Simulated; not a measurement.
# F6Rh2, r2SCAN +U with spin-orbit coupling: a self-consistent calculation at fixed positions

Program: an electronic-structure code (development build), plane waves with its own PAW datasets. The cell is strained, with displaced atoms. It was generated, and needn't be a real material.

## Input

Lengths are in Å, energies in eV and positions fractional. Keys for the starting density, mixing and convergence are left out.

```yaml
crystal:
  lattice:
    - [2.238524, -1.642709, -4.162172]
    - [-0.021453, 2.884005, -4.198049]
    - [3.208324, 1.664453, 4.205321]
  atoms:
    - { symbol: F, position: [0.965336, 0.559698, 0.747893] }
    - { symbol: F, position: [0.228374, 0.947435, 0.732474] }
    - { symbol: F, position: [0.592278, 0.263769, 0.800561] }
    - { symbol: F, position: [0.075309, 0.444788, 0.281195] }
    - { symbol: F, position: [0.726746, 0.086573, 0.248362] }
    - { symbol: F, position: [0.418056, 0.777926, 0.25613] }
    - { symbol: Rh, position: [0.986601, 0.975324, 0.911142], spin: 1, spin_axis: [0.57858, 0.30016, 0.75838] }
    - { symbol: Rh, position: [0.450285, 0.457138, 0.460573], spin: 1, spin_axis: [0.57858, 0.30016, 0.75838] }
kpoints:
  mp_grid: { grid: [5, 4, 4], shift: [0.0, 0.0, 0.5] }
magnetization:
  noncollinear: true
  spin_orbit: true
scf:
  occupations: { method: fermi_dirac, width: 0.0391 }
hamiltonian:
  pseudopotentials: { kind: paw_fr }
  xc: r2scan
  hubbard:
    projectors: all-electron-ortho-atomic
    sites: [{ species: Rh, l: d, u_eff: 1.7 }]
basis:
  ecutwfc: 500
```

## Result

- Free energy: -17665.6156 eV per cell, -2208.2020 eV per atom (its zero depends on the PAW datasets)
- Energy extrapolated to zero smearing: -17665.6156 eV per cell
- Valence electrons: 76
- k-points at the start of the run: 80
- Spin: spinor wavefunctions
- Total spin moment of the cell: about (-0.1, 0.0, 0.1) μB

Electrons near each atom are the smooth valence density's integral over a sphere (radii in Å: F 0.96, Rh 1.40). The spheres may overlap, only waves up to 11 Å⁻¹ are summed, and the values aren't ionic charges. The spin moments are the program's own, under a smooth weight round each atom that overlaps its neighbours', so an atom can show some of a neighbour's spin and they needn't add up to the total.

| Atom | Electrons | Spin moment (x, y, z), μB |
|---|---|---|
| F 1 | 6.69 | 0.00, 0.00, 0.01 |
| F 2 | 6.76 | 0.00, 0.00, 0.00 |
| F 3 | 6.78 | 0.01, 0.01, 0.03 |
| F 4 | 6.88 | -0.01, 0.00, 0.01 |
| F 5 | 6.69 | -0.01, 0.00, 0.00 |
| F 6 | 6.63 | -0.02, -0.01, -0.01 |
| Rh 7 | 16.63 | -0.01, -0.01, 0.01 |
| Rh 8 | 16.57 | -0.04, 0.00, 0.04 |

Eigenvalues of the Hubbard occupation matrices (spin and orbital together):

- Rh 7 4d: 0.32 0.32 0.32 0.33 0.97 0.97 0.99 0.99 0.99 0.99
- Rh 8 4d: 0.29 0.31 0.33 0.34 0.98 0.98 0.99 0.99 0.99 0.99

Long-wave Fourier components of the smooth valence density, as the integral over the cell of the density times exp(-iG·r), in electrons:

| h k l | d, Å | Re | Im |
|---|---|---|---|
| 0 0 1 | 4.680 | -1.90 | 3.48 |
| 0 1 0 | 4.225 | 0.51 | -2.44 |
| 1 1 -1 | 4.186 | 1.67 | -7.75 |
| 1 0 0 | 4.119 | 1.44 | -3.96 |
| 1 0 -1 | 3.728 | 18.4 | -5.24 |
| 0 1 -1 | 3.723 | 21.2 | -5.28 |
| 1 1 0 | 3.687 | 20.5 | 10.3 |
| 0 1 1 | 2.761 | 18.1 | 8.58 |
| 1 1 -2 | 2.754 | 20.3 | -6.39 |
| 1 0 1 | 2.699 | 15.0 | 15.2 |
| 1 2 -1 | 2.546 | 2.21 | 5.16 |
| 1 -1 0 | 2.529 | 1.22 | -1.00 |
| 2 1 -1 | 2.501 | 4.31 | 3.40 |
| 1 0 -2 | 2.382 | -3.73 | -3.40 |

This state isn't known to be the ground state.
